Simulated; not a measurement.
# Hg2Ce2Cs2Se6, PBE: a self-consistent calculation at fixed positions

Program: an electronic-structure code (development build), plane waves with its own PAW datasets. The cell is strained, with displaced atoms. It was generated, and needn't be a real material.

## Input

Lengths are in Å, energies in eV and positions fractional. Keys for the starting density, mixing and convergence are left out.

```yaml
crystal:
  lattice:
    - [4.342592, 0.011208, -0.004313]
    - [2.151088, -7.794527, 0.007288]
    - [0.011164, 0.013558, -11.213449]
  atoms:
    - { symbol: Hg, position: [0.447434, 0.078766, 0.762705] }
    - { symbol: Hg, position: [0.545625, 0.905932, 0.247036] }
    - { symbol: Ce, position: [0.001483, 0.992517, 0.00353] }
    - { symbol: Ce, position: [0.001942, 0.992488, 0.501903] }
    - { symbol: Cs, position: [0.753584, 0.505594, 0.75519] }
    - { symbol: Cs, position: [0.248817, 0.489382, 0.25045] }
    - { symbol: Se, position: [0.364997, 0.247867, 0.950855] }
    - { symbol: Se, position: [0.620649, 0.749201, 0.448928] }
    - { symbol: Se, position: [0.633065, 0.73895, 0.057244] }
    - { symbol: Se, position: [0.352639, 0.256838, 0.549569] }
    - { symbol: Se, position: [0.033505, 0.879863, 0.750905] }
    - { symbol: Se, position: [0.929816, 0.127737, 0.254179] }
kpoints:
  mp_grid: { grid: [4, 3, 2], shift: [0.0, 0.0, 0.5] }
magnetization:
  spin_polarized: false
scf:
  occupations: { method: fermi_dirac }
  lower_state_search: "off"
hamiltonian:
  pseudopotentials: { kind: paw }
  xc: pbe
basis:
  ecutwfc: 420
```

## Result

- Free energy: -84948.2805 eV per cell, -7079.0234 eV per atom (its zero depends on the PAW datasets)
- Energy extrapolated to zero smearing: -84947.9590 eV per cell
- Valence electrons: 178
- k-points at the start of the run: 12
- Spin: not polarised

Electrons near each atom are the smooth valence density's integral over a sphere (radii in Å: Hg 1.40, Ce 1.40, Cs 1.40, Se 1.40). The spheres may overlap, only waves up to 11 Å⁻¹ are summed, and the values aren't ionic charges.

| Atom | Electrons |
|---|---|
| Hg 1 | 18.70 |
| Hg 2 | 18.70 |
| Ce 3 | 9.30 |
| Ce 4 | 9.28 |
| Cs 5 | 6.71 |
| Cs 6 | 6.71 |
| Se 7 | 15.11 |
| Se 8 | 15.09 |
| Se 9 | 15.11 |
| Se 10 | 14.99 |
| Se 11 | 15.12 |
| Se 12 | 15.05 |

Long-wave Fourier components of the smooth valence density, as its integral over the cell times exp(-iG·r), in electrons:

| h k l | d, Å | Re | Im |
|---|---|---|---|
| 0 0 1 | 11.213 | 1.59 | -1.06 |
| 0 1 0 | 7.800 | 56.8 | 1.65 |
| 0 1 -1 | 6.410 | -14.8 | -1.84 |
| 0 1 1 | 6.396 | 16.9 | 1.10 |
| 0 0 2 | 5.607 | -12.3 | 1.91 |
| 0 1 -2 | 4.558 | -24.2 | -3.58 |
| 0 1 2 | 4.547 | -18.9 | 1.35 |
| 1 0 0 | 4.189 | -25.4 | 0.46 |
| 1 1 0 | 4.178 | -31.2 | -1.59 |
| 1 0 1 | 3.928 | 18.4 | 3.03 |
| 1 0 -1 | 3.921 | -21.5 | -1.34 |
| 1 1 1 | 3.917 | -21.4 | -0.99 |
| 1 1 -1 | 3.913 | 18.4 | 2.10 |
| 0 2 0 | 3.900 | -14.2 | 1.70 |

This state isn't known to be the ground state.
